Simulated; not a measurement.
# N2Nd2, a composed functional: a self-consistent calculation at fixed positions

Program: an electronic-structure code (development build), plane waves with its own PAW datasets. The cell matches entry 1537963 of the Crystallography Open Database, at 1.036 times its volume per atom.

## Input

Lengths are in Å, energies in eV and positions fractional. Keys for the starting density, mixing and convergence are left out.

```yaml
crystal:
  lattice:
    - [2.596042, 2.596042, 5.192084]
    - [-2.596042, 2.596042, 0.0]
    - [2.596042, 2.596042, 0.0]
  atoms:
    - { symbol: "N", position: [0.0, 0.0, 0.0], spin: 0.0 }
    - { symbol: "N", position: [0.5, 0.5, 0.0], spin: 0.0 }
    - { symbol: Nd, position: [0.0, 0.5, 0.5], spin: 3.0 }
    - { symbol: Nd, position: [0.5, 0.0, 0.5], spin: 3.0 }
kpoints:
  mp_grid: { grid: [4, 5, 6], shift: [0.5, 0.5, 0.0] }
magnetization:
  spin_polarized: true
scf:
  occupations: { method: fermi_dirac }
hamiltonian:
  pseudopotentials: { kind: paw }
  xc: { exchange: { rpbe: 0.8, slater: 0.2 }, correlation: lyp }
basis:
  ecutwfc: 420
```

## Result

- Free energy: -15333.0670 eV per cell, -3833.2667 eV per atom (its zero depends on the PAW datasets)
- Energy extrapolated to zero smearing: -15332.9996 eV per cell
- Valence electrons: 38
- k-points at the start of the run: 60 (the crystal's symmetry wasn't imposed)
- Spin: collinear
- Total spin moment of the cell: about 6.0 μB

Electrons near each atom are the smooth valence density's integral over a sphere (radii in Å: N 1.02, Nd 1.40). The spheres may overlap, only waves up to 11 Å⁻¹ are summed, and the values aren't ionic charges. The spin moments are the program's own, from other spheres that don't overlap.

| Atom | Electrons | Spin moment, μB |
|---|---|---|
| N 1 | 4.74 | -0.15 |
| N 2 | 4.74 | -0.15 |
| Nd 3 | 11.55 | 2.95 |
| Nd 4 | 11.55 | 2.95 |

Long-wave Fourier components of the smooth valence density, as its integral over the cell times exp(-iG·r), in electrons:

| h k l | d, Å | Re | Im |
|---|---|---|---|
| 0 0 1 | 2.998 | -6.10 | 0.00 |
| 1 1 0 | 2.998 | -6.10 | 0.00 |
| 1 -1 0 | 2.998 | -6.10 | 0.00 |
| 2 0 1 | 2.998 | -6.10 | 0.00 |
| 1 1 1 | 2.596 | 16.9 | 0.00 |
| 1 -1 1 | 2.596 | 16.9 | 0.00 |
| 2 0 0 | 2.596 | 16.9 | 0.00 |
| 0 2 0 | 1.836 | 8.25 | 0.00 |
| 1 1 -1 | 1.836 | 8.25 | 0.00 |
| 1 -1 -1 | 1.836 | 8.25 | 0.00 |
| 2 0 2 | 1.836 | 8.24 | 0.00 |
| 3 1 1 | 1.836 | 8.25 | 0.00 |
| 3 -1 1 | 1.836 | 8.25 | 0.00 |
| 0 2 1 | 1.565 | -0.43 | 0.00 |

This state isn't known to be the ground state. An open f shell has many self-consistent states, and a run often ends in a higher one.
